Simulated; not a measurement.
# Ti4Hf2, PBE with spin-orbit coupling: a self-consistent calculation at fixed positions

Program: an electronic-structure code (development build), plane waves with its own PAW datasets. The cell is a known structure type with other elements put in, then strained and with its atoms displaced. It was generated, and needn't be a real material.

## Input

Lengths are in Å, energies in eV and positions fractional. Keys for the starting density, mixing and convergence are left out.

```yaml
crystal:
  lattice:
    - [0.003233, 3.714443, 3.71888]
    - [3.715868, -0.003262, 3.725376]
    - [3.711343, 3.716413, 0.001264]
  atoms:
    - { symbol: Ti, position: [0.651952, 0.62206, 0.61604] }
    - { symbol: Ti, position: [0.139636, 0.636409, 0.591134] }
    - { symbol: Ti, position: [0.623428, 0.615186, 0.107081] }
    - { symbol: Ti, position: [0.639116, 0.139573, 0.600883] }
    - { symbol: Hf, position: [0.022137, 0.968096, 0.988675] }
    - { symbol: Hf, position: [0.221576, 0.252388, 0.24561] }
kpoints:
  mp_grid: { grid: [4, 4, 4], shift: [0.5, 0.0, 0.5] }
magnetization:
  noncollinear: true
  spin_orbit: true
scf:
  occupations: { method: fermi_dirac, width: 0.0626 }
hamiltonian:
  pseudopotentials: { kind: paw_fr }
  xc: pbe
basis:
  ecutwfc: 420
```

## Result

- Free energy: -41477.1618 eV per cell, -6912.8603 eV per atom (its zero depends on the PAW datasets)
- Energy extrapolated to zero smearing: -41477.0659 eV per cell
- Valence electrons: 100
- k-points at the start of the run: 32
- Spin: spinor wavefunctions, with every site's spin moment under 0.01 μB

Electrons near each atom are the smooth valence density's integral over a sphere (radii in Å: Ti 1.40, Hf 1.40). The spheres may overlap, only waves up to 11 Å⁻¹ are summed, and the values aren't ionic charges.

| Atom | Electrons |
|---|---|
| Ti 1 | 11.32 |
| Ti 2 | 11.33 |
| Ti 3 | 11.32 |
| Ti 4 | 11.30 |
| Hf 5 | 24.07 |
| Hf 6 | 24.08 |

Long-wave Fourier components of the smooth valence density, as its integral over the cell times exp(-iG·r), in electrons:

| h k l | d, Å | Re | Im |
|---|---|---|---|
| 0 1 0 | 4.297 | 6.53 | -4.38 |
| 1 1 1 | 4.292 | 5.80 | 8.46 |
| 0 0 1 | 4.290 | 6.62 | -8.64 |
| 1 0 0 | 4.287 | 12.6 | -9.58 |
| 1 1 0 | 3.721 | 2.52 | -2.16 |
| 1 0 1 | 3.717 | -2.17 | -5.46 |
| 0 1 1 | 3.712 | -0.89 | 5.03 |
| 0 1 -1 | 2.632 | 31.4 | 1.15 |
| 1 2 1 | 2.631 | 30.4 | 10.6 |
| 2 1 1 | 2.628 | 30.6 | 8.04 |
| 1 -1 0 | 2.627 | 30.3 | -3.66 |
| 1 1 2 | 2.626 | 30.9 | 7.43 |
| 1 0 -1 | 2.625 | 31.0 | -1.34 |
| 1 2 0 | 2.246 | 19.1 | 24.7 |

A later search on this cell and these settings reached a state 2.6 meV per atom lower, so the state above isn't the ground state.
